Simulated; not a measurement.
# Ta2Sr4O6, r2SCAN: a self-consistent calculation at fixed positions

Program: an electronic-structure code (development build), plane waves with its own PAW datasets. The cell is disordered. It was generated, and needn't be a real material.

## Input

Lengths are in Å, energies in eV and positions fractional. Keys for the starting density, mixing and convergence are left out.

```yaml
crystal:
  lattice:
    - [5.506056, 0.001017, 1.347979]
    - [0.389239, 6.540494, 0.221003]
    - [0.999845, -0.107209, 5.648345]
  atoms:
    - { symbol: Ta, position: [0.829885, 0.886512, 0.342185] }
    - { symbol: Ta, position: [0.534174, 0.679378, 0.02052] }
    - { symbol: Sr, position: [0.273281, 0.920897, 0.72438] }
    - { symbol: Sr, position: [0.856622, 0.442518, 0.497571] }
    - { symbol: Sr, position: [0.681949, 0.129171, 0.959893] }
    - { symbol: Sr, position: [0.207749, 0.381601, 0.907022] }
    - { symbol: O, position: [0.875517, 0.822583, 0.712228] }
    - { symbol: O, position: [0.216624, 0.220326, 0.492941] }
    - { symbol: O, position: [0.288571, 0.019764, 0.300229] }
    - { symbol: O, position: [0.488507, 0.524548, 0.393047] }
    - { symbol: O, position: [0.578429, 0.184737, 0.413043] }
    - { symbol: O, position: [0.945452, 0.697587, 0.983375] }
kpoints:
  mp_grid: { grid: [4, 3, 4], shift: [0.5, 0.5, 0.5] }
magnetization:
  spin_polarized: false
scf:
  occupations: { method: fermi_dirac }
  lower_state_search: "off"
hamiltonian:
  pseudopotentials: { kind: paw }
  xc: r2scan
basis:
  ecutwfc: 500
```

## Result

- Free energy: -37512.1749 eV per cell, -3126.0146 eV per atom (its zero depends on the PAW datasets)
- Energy extrapolated to zero smearing: -37512.0526 eV per cell
- Valence electrons: 102
- k-points at the start of the run: 24
- Spin: not polarised

Electrons near each atom are the smooth valence density's integral over a sphere (radii in Å: Ta 1.40, Sr 1.40, O 0.95). The spheres may overlap, only waves up to 11 Å⁻¹ are summed, and the values aren't ionic charges.

| Atom | Electrons |
|---|---|
| Ta 1 | 10.94 |
| Ta 2 | 11.02 |
| Sr 3 | 8.30 |
| Sr 4 | 8.22 |
| Sr 5 | 8.30 |
| Sr 6 | 8.21 |
| O 7 | 5.67 |
| O 8 | 5.59 |
| O 9 | 5.52 |
| O 10 | 5.52 |
| O 11 | 5.57 |
| O 12 | 5.66 |

Long-wave Fourier components of the smooth valence density, as its integral over the cell times exp(-iG·r), in electrons:

| h k l | d, Å | Re | Im |
|---|---|---|---|
| 0 1 0 | 6.542 | 6.68 | 6.62 |
| 0 0 1 | 5.250 | -2.84 | -2.49 |
| 1 0 0 | 5.177 | -4.17 | 6.23 |
| 1 0 1 | 4.770 | 2.87 | 7.39 |
| 1 1 0 | 4.186 | -8.05 | 4.10 |
| 0 1 -1 | 4.098 | -2.78 | 12.8 |
| 0 1 1 | 4.091 | -6.05 | 9.20 |
| 1 1 1 | 3.958 | 1.56 | 2.24 |
| 1 -1 0 | 3.944 | 11.7 | -4.74 |
| 1 -1 1 | 3.758 | -2.16 | 7.03 |
| 0 2 0 | 3.271 | -1.60 | 2.39 |
| 1 0 -1 | 3.112 | -6.86 | -6.58 |
| 1 1 -1 | 2.853 | 0.45 | 5.46 |
| 1 0 2 | 2.849 | -6.38 | 3.04 |

This state isn't known to be the ground state.
